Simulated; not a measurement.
# Tl3Se3Sb, r2SCAN: a self-consistent calculation at fixed positions

Program: an electronic-structure code (development build), plane waves with its own PAW datasets. The cell is a crystal's, with a point defect. It was generated, and needn't be a real material.

## Input

Lengths are in Å, energies in eV and positions fractional. Keys for the starting density, mixing and convergence are left out.

```yaml
crystal:
  lattice:
    - [4.973694, 2.848947, 2.406512]
    - [-5.133076, 3.048566, 2.498613]
    - [0.093184, -5.896949, 2.451871]
  atoms:
    - { symbol: Tl, position: [0.209741, 0.212609, 0.577145] }
    - { symbol: Se, position: [0.580403, 0.206182, 0.215937] }
    - { symbol: Tl, position: [0.224865, 0.585297, 0.206801] }
    - { symbol: Se, position: [0.640659, 0.64498, 0.035701] }
    - { symbol: Se, position: [0.041448, 0.651386, 0.647218] }
    - { symbol: Tl, position: [0.656731, 0.035041, 0.660195] }
    - { symbol: Sb, position: [0.750123, 0.750855, 0.742348] }
kpoints:
  mp_grid: { grid: [3, 3, 3], shift: [0.0, 0.5, 0.0] }
magnetization:
  spin_polarized: false
scf:
  occupations: { method: fermi_dirac }
  lower_state_search: "off"
hamiltonian:
  pseudopotentials: { kind: paw }
  xc: r2scan
basis:
  ecutwfc: 500
```

## Result

- Free energy: -57305.3721 eV per cell, -8186.4817 eV per atom (its zero depends on the PAW datasets)
- Energy extrapolated to zero smearing: -57305.3059 eV per cell
- Valence electrons: 102
- k-points at the start of the run: 14
- Spin: not polarised

Electrons near each atom are the smooth valence density's integral over a sphere (radii in Å: Tl 1.40, Se 1.40, Sb 1.40). The spheres may overlap, only waves up to 11 Å⁻¹ are summed, and the values aren't ionic charges.

| Atom | Electrons |
|---|---|
| Tl 1 | 11.16 |
| Se 2 | 14.71 |
| Tl 3 | 11.16 |
| Se 4 | 15.03 |
| Se 5 | 15.15 |
| Tl 6 | 11.55 |
| Sb 7 | 13.72 |

Long-wave Fourier components of the smooth valence density, as the integral over the cell of the density times exp(-iG·r), in electrons:

| h k l | d, Å | Re | Im |
|---|---|---|---|
| 0 1 0 | 5.720 | -9.29 | 14.4 |
| 0 0 1 | 5.656 | -4.38 | 10.4 |
| 1 0 0 | 5.554 | -9.29 | 14.9 |
| 0 1 -1 | 5.180 | 7.93 | 2.06 |
| 1 -1 0 | 5.050 | 1.70 | -3.36 |
| 1 0 -1 | 5.005 | -5.62 | -4.55 |
| 1 1 -1 | 3.788 | 7.55 | 10.2 |
| 1 -1 1 | 3.788 | 8.68 | 14.3 |
| 1 -1 -1 | 3.746 | 10.8 | -10.8 |
| 0 1 1 | 3.402 | -27.2 | 15.9 |
| 1 1 0 | 3.395 | -20.5 | 21.8 |
| 1 0 1 | 3.382 | -24.3 | 29.2 |
| 0 2 -1 | 3.095 | 2.93 | 0.32 |
| 0 1 -2 | 3.064 | -7.64 | -3.56 |

This state isn't known to be the ground state.
